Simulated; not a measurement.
# As2Pd2Ca, PBE0: a self-consistent calculation at fixed positions

Program: an electronic-structure code (development build), plane waves with its own PAW datasets. The cell is a known structure type with other elements put in, at an estimated volume. It was generated, and needn't be a real material.

## Input

Lengths are in Å, energies in eV and positions fractional. Keys for the starting density, mixing and convergence are left out.

```yaml
crystal:
  lattice:
    - [0.0, 4.335557, 0.0]
    - [4.335557, 0.0, 0.0]
    - [2.167779, 2.167779, -4.967847]
  atoms:
    - { symbol: As, position: [0.386, 0.386, 0.228] }
    - { symbol: As, position: [0.614, 0.614, 0.772] }
    - { symbol: Pd, position: [0.75, 0.25, 0.5] }
    - { symbol: Pd, position: [0.25, 0.75, 0.5] }
    - { symbol: Ca, position: [0.0, 0.0, 0.0] }
kpoints:
  mp_grid: { grid: [3, 3, 2], shift: [0, 0, 0] }
magnetization:
  spin_polarized: false
scf:
  occupations: { method: fermi_dirac }
hamiltonian:
  pseudopotentials: { kind: paw }
  xc: pbe0
basis:
  ecutwfc: 420
```

## Result

The hybrid ran on the mesh above. Its free energy and density were then corrected to a 5×5×4 mesh, by adding the change that a PBE run showed between the two meshes.

- Free energy: -25485.8227 eV per cell, -5097.1645 eV per atom (its zero depends on the PAW datasets)
- Valence electrons: 76
- k-points at the start of the run: 8
- Spin: not polarised

Electrons near each atom are the smooth valence density's integral over a sphere (radii in Å: As 1.40, Pd 1.40, Ca 1.40). The spheres may overlap, only waves up to 11 Å⁻¹ are summed, and the values aren't ionic charges.

| Atom | Electrons |
|---|---|
| As 1 | 14.36 |
| As 2 | 14.36 |
| Pd 3 | 17.46 |
| Pd 4 | 17.46 |
| Ca 5 | 8.37 |

Long-wave Fourier components of the smooth valence density, as its integral over the cell times exp(-iG·r), in electrons:

| h k l | d, Å | Re | Im |
|---|---|---|---|
| 0 0 1 | 4.968 | -19.3 | 0.00 |
| 0 1 0 | 3.974 | -10.8 | 0.00 |
| 1 0 0 | 3.974 | -10.8 | 0.00 |
| 0 1 1 | 3.974 | -10.8 | 0.00 |
| 1 0 1 | 3.974 | -10.8 | 0.00 |
| 1 1 1 | 3.066 | 2.17 | 0.00 |
| 1 -1 0 | 3.066 | 2.13 | 0.00 |
| 0 1 2 | 2.632 | 14.9 | 0.00 |
| 0 1 -1 | 2.632 | 14.9 | 0.00 |
| 1 0 2 | 2.632 | 14.9 | 0.00 |
| 1 0 -1 | 2.632 | 14.9 | 0.00 |
| 1 1 0 | 2.609 | 28.1 | 0.00 |
| 1 1 2 | 2.609 | 28.1 | 0.00 |
| 1 -1 1 | 2.609 | 28.1 | 0.00 |

This state isn't known to be the ground state.
